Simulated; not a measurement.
# Pb2F2, PBEsol: a self-consistent calculation at fixed positions

Program: an electronic-structure code (development build), plane waves with its own PAW datasets. The cell is a known structure type with other elements put in, at an estimated volume. It was generated, and needn't be a real material.

## Input

Lengths are in Å, energies in eV and positions fractional. Keys for the starting density, mixing and convergence are left out.

```yaml
crystal:
  lattice:
    - [4.053215, 0.0, 0.0]
    - [2.026607, -5.444108, 0.0]
    - [0.0, 0.0, -4.189744]
  atoms:
    - { symbol: Pb, position: [0.398, 0.204, 0.75] }
    - { symbol: Pb, position: [0.602, 0.796, 0.25] }
    - { symbol: F, position: [0.145, 0.71, 0.75] }
    - { symbol: F, position: [0.855, 0.29, 0.25] }
kpoints:
  mp_grid: { grid: [5, 4, 4], shift: [0.5, 0.0, 0.0] }
magnetization:
  spin_polarized: false
scf:
  occupations: { method: fermi_dirac, width: 0.0191 }
  lower_state_search: "off"
hamiltonian:
  pseudopotentials: { kind: paw }
  xc: pbesol
basis:
  ecutwfc: 420
```

## Result

- Free energy: -25109.6185 eV per cell, -6277.4046 eV per atom (its zero depends on the PAW datasets)
- Energy extrapolated to zero smearing: -25109.6180 eV per cell
- Valence electrons: 42
- k-points at the start of the run: 33
- Spin: not polarised

Electrons near each atom are the smooth valence density's integral over a sphere (radii in Å: Pb 1.40, F 0.96). The spheres may overlap, only waves up to 11 Å⁻¹ are summed, and the values aren't ionic charges.

| Atom | Electrons |
|---|---|
| Pb 1 | 11.81 |
| Pb 2 | 11.81 |
| F 3 | 6.57 |
| F 4 | 6.57 |

Long-wave Fourier components of the smooth valence density, as its integral over the cell times exp(-iG·r), in electrons:

| h k l | d, Å | Re | Im |
|---|---|---|---|
| 0 1 0 | 5.444 | 3.10 | 0.00 |
| 1 0 0 | 3.799 | -7.20 | 0.00 |
| 1 1 0 | 3.799 | -7.20 | 0.00 |
| 0 1 1 | 3.320 | 4.37 | 0.00 |
| 0 1 -1 | 3.320 | -4.37 | 0.00 |
| 1 0 1 | 2.814 | 16.7 | 0.00 |
| 1 0 -1 | 2.814 | -16.7 | 0.00 |
| 1 1 1 | 2.814 | -16.7 | 0.00 |
| 1 1 -1 | 2.814 | 16.7 | 0.00 |
| 0 2 0 | 2.722 | -20.2 | 0.00 |
| 1 2 0 | 2.704 | -4.94 | 0.00 |
| 1 -1 0 | 2.704 | -4.94 | 0.00 |
| 0 2 1 | 2.283 | 10.1 | 0.00 |
| 0 2 -1 | 2.283 | -10.1 | 0.00 |

This state isn't known to be the ground state.
